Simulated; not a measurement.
# NbO2Fe, PBE with spin-orbit coupling: a self-consistent calculation at fixed positions

Program: an electronic-structure code (development build), plane waves with its own PAW datasets. The cell is a known structure type with other elements put in, at an estimated volume. It was generated, and needn't be a real material.

## Input

Lengths are in Å, energies in eV and positions fractional. Keys for the starting density, mixing and convergence are left out.

```yaml
crystal:
  lattice:
    - [2.941216, 0.0, 0.0]
    - [-1.470608, 2.54717, 0.0]
    - [-1.470608, 0.849054, 5.997087]
  atoms:
    - { symbol: Nb, position: [0.0, 0.0, 0.0], spin: 1, spin_axis: [-0.23594, 0.13622, 0.96217] }
    - { symbol: O, position: [0.1112, 0.8888, 0.3336] }
    - { symbol: O, position: [0.8888, 0.1112, 0.6664] }
    - { symbol: Fe, position: [0.5, 0.5, 0.5], spin: -4, spin_axis: [-0.23594, 0.13622, 0.96217] }
kpoints:
  mp_grid: { grid: [7, 7, 3], shift: [0.5, 0.5, 0.0] }
magnetization:
  noncollinear: true
  spin_orbit: true
scf:
  occupations: { method: fermi_dirac, width: 0.0357 }
hamiltonian:
  pseudopotentials: { kind: paw_fr }
  xc: pbe
basis:
  ecutwfc: 420
```

## Result

- Free energy: -10167.9836 eV per cell, -2541.9959 eV per atom (its zero depends on the PAW datasets)
- Energy extrapolated to zero smearing: -10167.9765 eV per cell
- Valence electrons: 41
- k-points at the start of the run: 74
- Spin: spinor wavefunctions
- Total spin moment of the cell: about (3.4, -1.9, -0.3) μB

Electrons near each atom are the smooth valence density's integral over a sphere (radii in Å: Nb 1.40, O 0.95, Fe 1.40). The spheres may overlap, only waves up to 11 Å⁻¹ are summed, and the values aren't ionic charges. The spin moments are the program's own, under a smooth weight round each atom that overlaps its neighbours', so an atom can show some of a neighbour's spin and they needn't add up to the total.

| Atom | Electrons | Spin moment (x, y, z), μB |
|---|---|---|
| Nb 1 | 11.64 | 0.04, -0.02, 0.00 |
| O 2 | 5.81 | 0.50, -0.29, -0.04 |
| O 3 | 5.81 | 0.50, -0.29, -0.04 |
| Fe 4 | 16.39 | 2.89, -1.67, -0.24 |

Long-wave Fourier components of the smooth valence density, as its integral over the cell times exp(-iG·r), in electrons:

| h k l | d, Å | Re | Im |
|---|---|---|---|
| 0 0 1 | 5.997 | -9.20 | 0.00 |
| 0 0 2 | 2.998 | 13.8 | 0.00 |
| 0 1 0 | 2.522 | 1.24 | 0.00 |
| 1 0 0 | 2.522 | 1.24 | 0.00 |
| 1 -1 -1 | 2.522 | 1.21 | 0.00 |
| 0 1 1 | 2.451 | 16.5 | 0.00 |
| 1 0 -1 | 2.451 | 16.5 | 0.00 |
| 1 -1 0 | 2.451 | 16.4 | 0.00 |
| 0 1 -1 | 2.216 | 7.20 | 0.00 |
| 1 0 1 | 2.216 | 7.20 | 0.00 |
| 1 -1 -2 | 2.216 | 7.18 | 0.00 |
| 0 1 2 | 2.079 | -10.7 | 0.00 |
| 1 0 -2 | 2.079 | -10.7 | 0.00 |
| 1 -1 1 | 2.079 | -10.8 | 0.00 |

This state isn't known to be the ground state.
